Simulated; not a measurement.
# FeCo, PBE with spin-orbit coupling: a self-consistent calculation at fixed positions

Program: an electronic-structure code (development build), plane waves with its own PAW datasets. The cell is a known structure type with other elements put in, at an estimated volume, with no exact symmetry. It was generated, and needn't be a real material.

## Input

Lengths are in Å, energies in eV and positions fractional. Keys for the starting density, mixing and convergence are left out.

```yaml
crystal:
  lattice:
    - [2.54471328, -0.02139152, 0.06550985]
    - [-0.02453807, 2.66973778, -0.08799302]
    - [-0.06510575, -0.06605904, 3.62263157]
  atoms:
    - { symbol: Fe, position: [0.995825041, 0.983798105, 0.012929101], spin: 3.83, spin_axis: [0.0, 0.0, 1.0] }
    - { symbol: Co, position: [0.488543614, 0.49887339, 0.517796538], spin: 2.87, spin_axis: [1.0, 0.0, 0.0] }
kpoints:
  mp_grid: { grid: [7, 7, 5], shift: [0.0, 0.5, 0.0] }
magnetization:
  noncollinear: true
  spin_orbit: true
scf:
  occupations: { method: gaussian, width: 0.0733 }
hamiltonian:
  pseudopotentials: { kind: paw_fr }
  xc: pbe
basis:
  ecutwfc: 420
```

## Result

The moments were held by a constraint that the input above leaves out: spin_locking {"lock_directions": true}.

- Free energy: -9606.6490 eV per cell, -4803.3245 eV per atom (its zero depends on the PAW datasets)
- Energy extrapolated to zero smearing: -9606.6445 eV per cell
- Valence electrons: 33
- k-points at the start of the run: 245
- Spin: spinor wavefunctions
- Total spin moment of the cell: about (1.3, 0.0, 2.5) μB

Electrons near each atom are the smooth valence density's integral over a sphere (radii in Å: Fe 1.40, Co 1.39). The spheres may overlap, only waves up to 11 Å⁻¹ are summed, and the values aren't ionic charges. The spin moments are the program's own, under a smooth weight round each atom that overlaps its neighbours', so an atom can show some of a neighbour's spin and they needn't add up to the total.

| Atom | Electrons | Spin moment (x, y, z), μB |
|---|---|---|
| Fe 1 | 15.75 | 0.00, 0.00, 2.43 |
| Co 2 | 16.78 | 1.27, 0.00, 0.02 |

Long-wave Fourier components of the smooth valence density, as its integral over the cell times exp(-iG·r), in electrons:

| h k l | d, Å | Re | Im |
|---|---|---|---|
| 0 0 1 | 3.619 | -1.10 | 0.51 |
| 0 1 0 | 2.667 | -1.24 | 1.00 |
| 1 0 0 | 2.545 | -1.18 | -0.56 |
| 0 1 -1 | 2.201 | 19.2 | 2.88 |
| 0 1 1 | 2.097 | 18.6 | -0.85 |
| 1 0 1 | 2.089 | 18.5 | -0.87 |
| 1 0 -1 | 2.075 | 18.2 | 2.72 |
| 1 -1 0 | 1.858 | 16.6 | 0.00 |
| 1 1 0 | 1.825 | 16.3 | 1.66 |
| 0 0 2 | 1.810 | 15.9 | -3.15 |
| 1 -1 1 | 1.681 | -1.23 | -0.70 |
| 1 1 -1 | 1.649 | -1.16 | -0.10 |
| 1 -1 -1 | 1.627 | -1.03 | -1.33 |
| 1 1 1 | 1.610 | -1.15 | 0.56 |
